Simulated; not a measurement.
# I5Y2, Hartree-Fock: a self-consistent calculation at fixed positions

Program: an electronic-structure code (development build), plane waves with its own PAW datasets. The cell is a crystal's, with a point defect. It was generated, and needn't be a real material.

## Input

Lengths are in Å, energies in eV and positions fractional. Keys for the starting density, mixing and convergence are left out.

```yaml
crystal:
  lattice:
    - [7.490258, 0.13337, 0.028009]
    - [-3.629628, 6.508895, -0.057683]
    - [-3.680589, 2.078286, 7.338916]
  atoms:
    - { symbol: I, position: [0.069537, 0.591895, 0.263626] }
    - { symbol: I, position: [0.401683, 0.194136, 0.254325] }
    - { symbol: I, position: [0.889811, 0.385992, 0.741773] }
    - { symbol: I, position: [0.551931, 0.735656, 0.760054] }
    - { symbol: I, position: [0.262797, 0.059884, 0.783834] }
    - { symbol: "Y", position: [0.182109, 0.851513, 0.504514] }
    - { symbol: "Y", position: [0.827224, 0.133184, 0.536238] }
kpoints:
  mp_grid: { grid: [2, 2, 1], shift: [0, 0, 0] }
magnetization:
  spin_polarized: false
scf:
  occupations: { method: gaussian, width: 0.0314 }
hamiltonian:
  pseudopotentials: { kind: paw }
  xc: hf
basis:
  ecutwfc: 420
```

## Result

The hybrid ran on the mesh above. Its free energy and density were then corrected to a 3×3×3 mesh, by adding the change that a PBE run showed between the two meshes.

- Free energy: -44872.4176 eV per cell, -6410.3454 eV per atom (its zero depends on the PAW datasets)
- Valence electrons: 107
- k-points at the start of the run: 4
- Spin: not polarised

Electrons near each atom are the smooth valence density's integral over a sphere (radii in Å: I 1.40, Y 1.40). The spheres may overlap, only waves up to 11 Å⁻¹ are summed, and the values aren't ionic charges.

| Atom | Electrons |
|---|---|
| I 1 | 15.13 |
| I 2 | 15.17 |
| I 3 | 15.17 |
| I 4 | 15.17 |
| I 5 | 15.12 |
| Y 6 | 8.56 |
| Y 7 | 8.48 |

Long-wave Fourier components of the smooth valence density, as its integral over the cell times exp(-iG·r), in electrons:

| h k l | d, Å | Re | Im |
|---|---|---|---|
| 0 0 1 | 7.367 | -16.3 | 17.4 |
| 1 0 0 | 6.330 | 5.06 | -15.8 |
| 0 1 0 | 6.322 | 4.78 | -5.71 |
| 1 -1 -1 | 6.134 | 28.0 | -7.21 |
| 1 0 -1 | 5.670 | 6.09 | 2.03 |
| 0 1 1 | 5.616 | -10.0 | 8.78 |
| 1 -1 0 | 5.575 | -21.5 | -15.6 |
| 0 1 -1 | 4.257 | -1.11 | -8.88 |
| 1 0 1 | 4.239 | -21.9 | -5.30 |
| 1 -1 -2 | 4.158 | 0.76 | 10.2 |
| 1 1 0 | 3.841 | -14.1 | -17.4 |
| 2 -1 -1 | 3.743 | -18.5 | 7.23 |
| 1 -2 -1 | 3.724 | -16.8 | -8.10 |
| 0 0 2 | 3.683 | -45.9 | 4.59 |

This state isn't known to be the ground state.
